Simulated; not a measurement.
# ZrSrN3, r2SCAN: a self-consistent calculation at fixed positions

Program: an electronic-structure code (development build), plane waves with its own PAW datasets. The cell is a known structure type with other elements put in, at an estimated volume. It was generated, and needn't be a real material.

## Input

Lengths are in Å, energies in eV and positions fractional. Keys for the starting density, mixing and convergence are left out.

```yaml
crystal:
  lattice:
    - [4.201303, 0.0, 0.0]
    - [0.0, 4.201303, 0.0]
    - [0.0, 0.0, 4.201303]
  atoms:
    - { symbol: Zr, position: [0.0, 0.0, 0.0] }
    - { symbol: Sr, position: [0.5, 0.5, 0.5] }
    - { symbol: "N", position: [0.5, 0.0, 0.0] }
    - { symbol: "N", position: [0.0, 0.5, 0.0] }
    - { symbol: "N", position: [0.0, 0.0, 0.5] }
kpoints:
  mp_grid: { grid: [4, 4, 4], shift: [0.0, 0.0, 0.0] }
magnetization:
  spin_polarized: false
scf:
  occupations: { method: tetrahedron }
  lower_state_search: "off"
hamiltonian:
  pseudopotentials: { kind: paw }
  xc: r2scan
basis:
  ecutwfc: 500
```

## Result

- Free energy: -8906.6953 eV per cell, -1781.3391 eV per atom (its zero depends on the PAW datasets)
- Valence electrons: 37
- k-points at the start of the run: 10
- Spin: not polarised

Electrons near each atom are the smooth valence density's integral over a sphere (radii in Å: Zr 1.40, Sr 1.40, N 1.02). The spheres may overlap, only waves up to 11 Å⁻¹ are summed, and the values aren't ionic charges.

| Atom | Electrons |
|---|---|
| Zr 1 | 10.71 |
| Sr 2 | 7.99 |
| N 3 | 4.73 |
| N 4 | 4.73 |
| N 5 | 4.73 |

Long-wave Fourier components of the smooth valence density, as its integral over the cell times exp(-iG·r), in electrons:

| h k l | d, Å | Re | Im |
|---|---|---|---|
| 0 0 1 | 4.201 | 5.83 | 0.00 |
| 0 1 0 | 4.201 | 5.83 | 0.00 |
| 1 0 0 | 4.201 | 5.83 | 0.00 |
| 0 1 1 | 2.971 | 6.99 | 0.00 |
| 0 1 -1 | 2.971 | 6.99 | 0.00 |
| 1 0 1 | 2.971 | 6.99 | 0.00 |
| 1 0 -1 | 2.971 | 6.99 | 0.00 |
| 1 1 0 | 2.971 | 6.99 | 0.00 |
| 1 -1 0 | 2.971 | 6.99 | 0.00 |
| 1 1 1 | 2.426 | -7.18 | 0.00 |
| 1 1 -1 | 2.426 | -7.18 | 0.00 |
| 1 -1 1 | 2.426 | -7.18 | 0.00 |
| 1 -1 -1 | 2.426 | -7.18 | 0.00 |
| 0 0 2 | 2.101 | 12.8 | 0.00 |

This state isn't known to be the ground state.
